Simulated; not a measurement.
# Ti2O4, PBE: a self-consistent calculation at fixed positions

Program: an electronic-structure code (development build), plane waves with its own PAW datasets. The cell is strained, with displaced atoms. It was generated, and needn't be a real material.

## Input

Lengths are in Å, energies in eV and positions fractional. Keys for the starting density, mixing and convergence are left out.

```yaml
crystal:
  lattice:
    - [-1.76038919, 1.85843557, 4.72450972]
    - [2.03970686, -1.87825794, 4.84341081]
    - [1.75962776, 1.87749652, -4.73238865]
  atoms:
    - { symbol: Ti, position: [0.9866576, 0.00125945, 0.98817799] }
    - { symbol: Ti, position: [0.7537823, 0.25595288, 0.51033755] }
    - { symbol: O, position: [0.17184298, 0.17637196, 0.99590867] }
    - { symbol: O, position: [0.92472353, 0.43063321, 0.51113433] }
    - { symbol: O, position: [0.59562766, 0.07932312, 0.52897102] }
    - { symbol: O, position: [0.84469985, 0.82977682, 0.0176757] }
kpoints:
  mp_grid: { grid: [5, 5, 7], shift: [0.5, 0.5, 0.0] }
magnetization:
  spin_polarized: false
scf:
  occupations: { method: fermi_dirac }
  lower_state_search: "off"
hamiltonian:
  pseudopotentials: { kind: paw }
  xc: pbe
basis:
  ecutwfc: 420
```

## Result

- Free energy: -7271.5817 eV per cell, -1211.9303 eV per atom (its zero depends on the PAW datasets)
- Energy extrapolated to zero smearing: -7271.5817 eV per cell
- Valence electrons: 48
- k-points at the start of the run: 88
- Spin: not polarised

Electrons near each atom are the smooth valence density's integral over a sphere (radii in Å: Ti 1.40, O 0.95). The spheres may overlap, only waves up to 11 Å⁻¹ are summed, and the values aren't ionic charges.

| Atom | Electrons |
|---|---|
| Ti 1 | 13.29 |
| Ti 2 | 13.16 |
| O 3 | 5.93 |
| O 4 | 5.94 |
| O 5 | 5.94 |
| O 6 | 5.94 |

Long-wave Fourier components of the smooth valence density, as its integral over the cell times exp(-iG·r), in electrons:

| h k l | d, Å | Re | Im |
|---|---|---|---|
| 1 1 -1 | 4.778 | 0.08 | 0.37 |
| 0 1 0 | 3.599 | 12.3 | -12.8 |
| 0 1 -1 | 3.484 | 11.3 | 11.3 |
| 1 0 0 | 3.474 | 13.5 | 13.3 |
| 1 0 -1 | 3.458 | 13.0 | -12.4 |
| 1 -1 0 | 2.662 | -0.02 | 0.54 |
| 0 0 1 | 2.662 | 0.05 | 1.57 |
| 1 2 -1 | 2.513 | -1.52 | -1.37 |
| 1 2 -2 | 2.429 | -2.38 | 1.08 |
| 2 1 -1 | 2.419 | -1.59 | 2.85 |
| 2 2 -2 | 2.389 | 6.70 | 0.05 |
| 2 1 -2 | 2.372 | -1.19 | -1.26 |
| 0 2 -1 | 2.370 | 2.25 | -0.92 |
| 1 1 0 | 2.364 | 3.82 | 0.76 |

This state isn't known to be the ground state.
